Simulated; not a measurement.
# ScC3H9, r2SCAN: a self-consistent calculation at fixed positions

Program: an electronic-structure code (development build), plane waves with its own PAW datasets. The system is an isolated atom, molecule or cluster in a periodic box.

## Input

Lengths are in Å, energies in eV and positions fractional. Keys for the starting density, mixing and convergence are left out.

```yaml
crystal:
  lattice:
    - [16.823953, 0.0, 0.0]
    - [0.0, 14.976481, 0.0]
    - [0.0, 0.0, 16.486393]
  atoms:
    - { symbol: Sc, position: [0.508698695, 0.550718305, 0.479698436] }
    - { symbol: C, position: [0.569008221, 0.574477212, 0.623731813] }
    - { symbol: H, position: [0.576700619, 0.505507709, 0.650480077] }
    - { symbol: H, position: [0.630421278, 0.603501996, 0.616954893] }
    - { symbol: H, position: [0.531754448, 0.619839014, 0.654656201] }
    - { symbol: C, position: [0.379314319, 0.473819474, 0.502269574] }
    - { symbol: H, position: [0.389281068, 0.404309917, 0.539368483] }
    - { symbol: H, position: [0.338414743, 0.516513512, 0.540913633] }
    - { symbol: H, position: [0.353595124, 0.456844061, 0.444752201] }
    - { symbol: C, position: [0.597970122, 0.443410762, 0.405412624] }
    - { symbol: H, position: [0.599711311, 0.380160986, 0.437922037] }
    - { symbol: H, position: [0.570328567, 0.434613926, 0.345343799] }
    - { symbol: H, position: [0.661585257, 0.475331715, 0.400059427] }
kpoints:
  mp_grid: { grid: [1, 1, 1], shift: [0.0, 0.0, 0.0] }
magnetization:
  spin_polarized: false
scf:
  occupations: { method: methfessel_paxton, width: 0.0206 }
  lower_state_search: "off"
hamiltonian:
  pseudopotentials: { kind: paw }
  xc: r2scan
basis:
  ecutwfc: 500
```

## Result

- Free energy: -3037.7907 eV per cell, -233.6762 eV per atom (its zero depends on the PAW datasets)
- Energy extrapolated to zero smearing: -3037.7907 eV per cell
- Valence electrons: 32
- k-points at the start of the run: 1
- Spin: not polarised

Electrons near each atom are the smooth valence density's integral over a sphere (radii in Å: Sc 1.40, C 1.06, H 0.66). The spheres may overlap, only waves up to 11 Å⁻¹ are summed, and the values aren't ionic charges.

| Atom | Electrons |
|---|---|
| Sc 1 | 9.22 |
| C 2 | 4.26 |
| H 3 | 0.82 |
| H 4 | 0.83 |
| H 5 | 0.91 |
| C 6 | 4.18 |
| H 7 | 0.73 |
| H 8 | 0.82 |
| H 9 | 0.89 |
| C 10 | 4.23 |
| H 11 | 0.87 |
| H 12 | 0.86 |
| H 13 | 0.77 |

Long-wave Fourier components of the smooth valence density, as its integral over the cell times exp(-iG·r), in electrons:

| h k l | d, Å | Re | Im |
|---|---|---|---|
| 1 0 0 | 16.824 | -26.9 | 2.82 |
| 0 0 1 | 16.486 | -27.5 | 0.09 |
| 0 1 0 | 14.976 | -29.1 | 2.18 |
| 1 0 1 | 11.775 | 23.5 | -1.41 |
| 1 0 -1 | 11.775 | 22.8 | -0.82 |
| 1 1 0 | 11.186 | 23.4 | -4.81 |
| 1 -1 0 | 11.186 | 25.3 | 0.44 |
| 0 1 1 | 11.085 | 21.8 | -1.42 |
| 0 1 -1 | 11.085 | 28.5 | -1.90 |
| 1 1 1 | 9.257 | -18.0 | 1.07 |
| 1 1 -1 | 9.257 | -22.6 | 4.53 |
| 1 -1 1 | 9.257 | -25.1 | 0.30 |
| 1 -1 -1 | 9.257 | -18.7 | -3.15 |
| 2 0 0 | 8.412 | 14.9 | -5.75 |

This state isn't known to be the ground state.
